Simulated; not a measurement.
# CoN, PBE: a self-consistent calculation at fixed positions

Program: an electronic-structure code (development build), plane waves with its own PAW datasets. The cell is a known structure type with other elements put in, at an estimated volume. It was generated, and needn't be a real material.

## Input

Lengths are in Å, energies in eV and positions fractional. Keys for the starting density, mixing and convergence are left out.

```yaml
crystal:
  lattice:
    - [0.0, 2.08107191, 2.08107191]
    - [2.08107191, 0.0, 2.08107191]
    - [2.08107191, 2.08107191, 0.0]
  atoms:
    - { symbol: Co, position: [0.0, 0.0, 0.0], spin: 4.0 }
    - { symbol: "N", position: [0.5, 0.5, 0.5] }
kpoints:
  mp_grid: { grid: [7, 7, 7], shift: [0.0, 0.0, 0.0] }
magnetization:
  spin_polarized: true
scf:
  occupations: { method: fermi_dirac, width: 0.0229 }
hamiltonian:
  pseudopotentials: { kind: paw }
  xc: pbe
basis:
  ecutwfc: 420
```

## Result

- Free energy: -5508.9681 eV per cell, -2754.4841 eV per atom (its zero depends on the PAW datasets)
- Energy extrapolated to zero smearing: -5508.9646 eV per cell
- Valence electrons: 22
- k-points at the start of the run: 20
- Spin: collinear
- Total spin moment of the cell: about 1.0 μB

Electrons near each atom are the smooth valence density's integral over a sphere (radii in Å: Co 1.39, N 1.02). The spheres may overlap, only waves up to 11 Å⁻¹ are summed, and the values aren't ionic charges. The spin moments are the program's own, from other spheres that don't overlap.

| Atom | Electrons | Spin moment, μB |
|---|---|---|
| Co 1 | 17.02 | 0.87 |
| N 2 | 4.80 | 0.07 |

Long-wave Fourier components of the smooth valence density, as its integral over the cell times exp(-iG·r), in electrons:

| h k l | d, Å | Re | Im |
|---|---|---|---|
| 0 0 1 | 2.403 | 8.33 | 0.00 |
| 0 1 0 | 2.403 | 8.33 | 0.00 |
| 1 0 0 | 2.403 | 8.33 | 0.00 |
| 1 1 1 | 2.403 | 8.33 | 0.00 |
| 0 1 1 | 2.081 | 12.0 | 0.00 |
| 1 0 1 | 2.081 | 12.0 | 0.00 |
| 1 1 0 | 2.081 | 12.0 | 0.00 |
| 0 1 -1 | 1.472 | 7.88 | 0.00 |
| 1 0 -1 | 1.472 | 7.88 | 0.00 |
| 1 1 2 | 1.472 | 7.88 | 0.00 |
| 1 2 1 | 1.472 | 7.88 | 0.00 |
| 1 -1 0 | 1.472 | 7.88 | 0.00 |
| 2 1 1 | 1.472 | 7.88 | 0.00 |
| 0 1 2 | 1.255 | 4.93 | 0.00 |

This state isn't known to be the ground state.
